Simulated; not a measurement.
# Ba2Br2F, PBE: a self-consistent calculation at fixed positions

Program: an electronic-structure code (development build), plane waves with its own PAW datasets. The cell is a crystal's, with a point defect. It was generated, and needn't be a real material.

## Input

Lengths are in Å, energies in eV and positions fractional. Keys for the starting density, mixing and convergence are left out.

```yaml
crystal:
  lattice:
    - [4.414599, -0.029205, 0.026302]
    - [-0.029205, 4.394627, -0.010048]
    - [0.044997, -0.01719, 7.533007]
  atoms:
    - { symbol: Ba, position: [0.233422, 0.256006, 0.179637] }
    - { symbol: Ba, position: [0.767539, 0.757801, 0.829805] }
    - { symbol: Br, position: [0.292642, 0.262166, 0.650413] }
    - { symbol: Br, position: [0.734636, 0.75115, 0.355016] }
    - { symbol: F, position: [0.7836, 0.244029, 0.010993] }
kpoints:
  mp_grid: { grid: [4, 4, 3], shift: [0.5, 0.5, 0.0] }
magnetization:
  spin_polarized: false
scf:
  occupations: { method: fermi_dirac, width: 0.0725 }
  lower_state_search: "off"
hamiltonian:
  pseudopotentials: { kind: paw }
  xc: pbe
basis:
  ecutwfc: 420
```

## Result

- Free energy: -18282.9688 eV per cell, -3656.5938 eV per atom (its zero depends on the PAW datasets)
- Energy extrapolated to zero smearing: -18282.9362 eV per cell
- Valence electrons: 41
- k-points at the start of the run: 24
- Spin: not polarised

Electrons near each atom are the smooth valence density's integral over a sphere (radii in Å: Ba 1.40, Br 1.40, F 0.96). The spheres may overlap, only waves up to 11 Å⁻¹ are summed, and the values aren't ionic charges.

| Atom | Electrons |
|---|---|
| Ba 1 | 7.40 |
| Ba 2 | 7.38 |
| Br 3 | 6.10 |
| Br 4 | 6.11 |
| F 5 | 6.74 |

Long-wave Fourier components of the smooth valence density, as its integral over the cell times exp(-iG·r), in electrons:

| h k l | d, Å | Re | Im |
|---|---|---|---|
| 0 0 1 | 7.532 | 6.77 | -0.57 |
| 1 0 0 | 4.414 | 0.84 | 6.19 |
| 0 1 0 | 4.394 | -0.02 | -6.18 |
| 1 0 1 | 3.828 | 0.84 | 5.26 |
| 0 1 -1 | 3.803 | 2.98 | -5.93 |
| 1 0 -1 | 3.789 | 4.41 | 6.55 |
| 0 1 1 | 3.788 | -2.10 | -5.75 |
| 0 0 2 | 3.766 | -1.96 | -0.42 |
| 1 -1 0 | 3.135 | 7.96 | 1.41 |
| 1 1 0 | 3.094 | -7.47 | 0.12 |
| 1 -1 1 | 2.906 | -4.28 | 1.89 |
| 1 -1 -1 | 2.882 | -6.84 | 1.24 |
| 1 0 2 | 2.882 | -8.39 | 5.96 |
| 1 1 1 | 2.867 | 3.98 | -1.34 |

This state isn't known to be the ground state.
